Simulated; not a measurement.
# In12Co4, PBE: a self-consistent calculation at fixed positions

Program: an electronic-structure code (development build), plane waves with its own PAW datasets. The cell matches entry 1524662 of the Crystallography Open Database, at 1.004 times its volume per atom.

## Input

Lengths are in Å, energies in eV and positions fractional. Keys for the starting density, mixing and convergence are left out.

```yaml
crystal:
  lattice:
    - [6.838337, 0.0, 0.0]
    - [0.0, 6.838337, 0.0]
    - [0.0, 0.0, 7.103699]
  atoms:
    - { symbol: In, position: [0.1542, 0.3458, 0.0] }
    - { symbol: In, position: [0.3458, 0.8458, 0.0] }
    - { symbol: In, position: [0.8458, 0.6542, 0.0] }
    - { symbol: In, position: [0.6542, 0.1542, 0.0] }
    - { symbol: In, position: [0.3458, 0.8458, 0.5] }
    - { symbol: In, position: [0.1542, 0.3458, 0.5] }
    - { symbol: In, position: [0.6542, 0.1542, 0.5] }
    - { symbol: In, position: [0.8458, 0.6542, 0.5] }
    - { symbol: In, position: [0.0, 0.0, 0.25] }
    - { symbol: In, position: [0.0, 0.0, 0.75] }
    - { symbol: In, position: [0.5, 0.5, 0.75] }
    - { symbol: In, position: [0.5, 0.5, 0.25] }
    - { symbol: Co, position: [0.35, 0.15, 0.25] }
    - { symbol: Co, position: [0.15, 0.65, 0.75] }
    - { symbol: Co, position: [0.65, 0.85, 0.25] }
    - { symbol: Co, position: [0.85, 0.35, 0.75] }
kpoints:
  mp_grid: { grid: [3, 3, 3], shift: [0.0, 0.0, 0.0] }
magnetization:
  spin_polarized: false
scf:
  occupations: { method: fermi_dirac }
  lower_state_search: "off"
hamiltonian:
  pseudopotentials: { kind: paw }
  xc: pbe
basis:
  ecutwfc: 420
```

## Result

- Free energy: -87679.1216 eV per cell, -5479.9451 eV per atom (its zero depends on the PAW datasets)
- Energy extrapolated to zero smearing: -87679.0145 eV per cell
- Valence electrons: 224
- k-points at the start of the run: 6
- Spin: not polarised

Electrons near each atom are the smooth valence density's integral over a sphere (radii in Å: In 1.40, Co 1.39). The spheres may overlap, only waves up to 11 Å⁻¹ are summed, and the values aren't ionic charges.

| Atom | Electrons |
|---|---|
| In 1 | 11.51 |
| In 2 | 11.51 |
| In 3 | 11.51 |
| In 4 | 11.51 |
| In 5 | 11.51 |
| In 6 | 11.51 |
| In 7 | 11.51 |
| In 8 | 11.51 |
| In 9 | 11.55 |
| In 10 | 11.55 |
| In 11 | 11.55 |
| In 12 | 11.55 |
| Co 13 | 16.73 |
| Co 14 | 16.73 |
| Co 15 | 16.73 |
| Co 16 | 16.73 |

Long-wave Fourier components of the smooth valence density, as its integral over the cell times exp(-iG·r), in electrons:

| h k l | d, Å | Re | Im |
|---|---|---|---|
| 0 1 1 | 4.927 | 0.00 | -35.6 |
| 0 1 -1 | 4.927 | 0.00 | 35.6 |
| 1 0 1 | 4.927 | 0.00 | 35.6 |
| 1 0 -1 | 4.927 | 0.00 | -35.6 |
| 1 1 0 | 4.835 | -6.14 | 0.00 |
| 1 -1 0 | 4.835 | -6.14 | 0.00 |
| 1 1 1 | 3.997 | 0.00 | 37.5 |
| 1 1 -1 | 3.997 | 0.00 | -37.5 |
| 1 -1 1 | 3.997 | 0.00 | -37.5 |
| 1 -1 -1 | 3.997 | 0.00 | 37.5 |
| 0 0 2 | 3.552 | -20.2 | 0.00 |
| 0 2 0 | 3.419 | -7.38 | 0.00 |
| 2 0 0 | 3.419 | -7.38 | 0.00 |
| 1 2 0 | 3.058 | 7.87 | 0.00 |

This state isn't known to be the ground state.
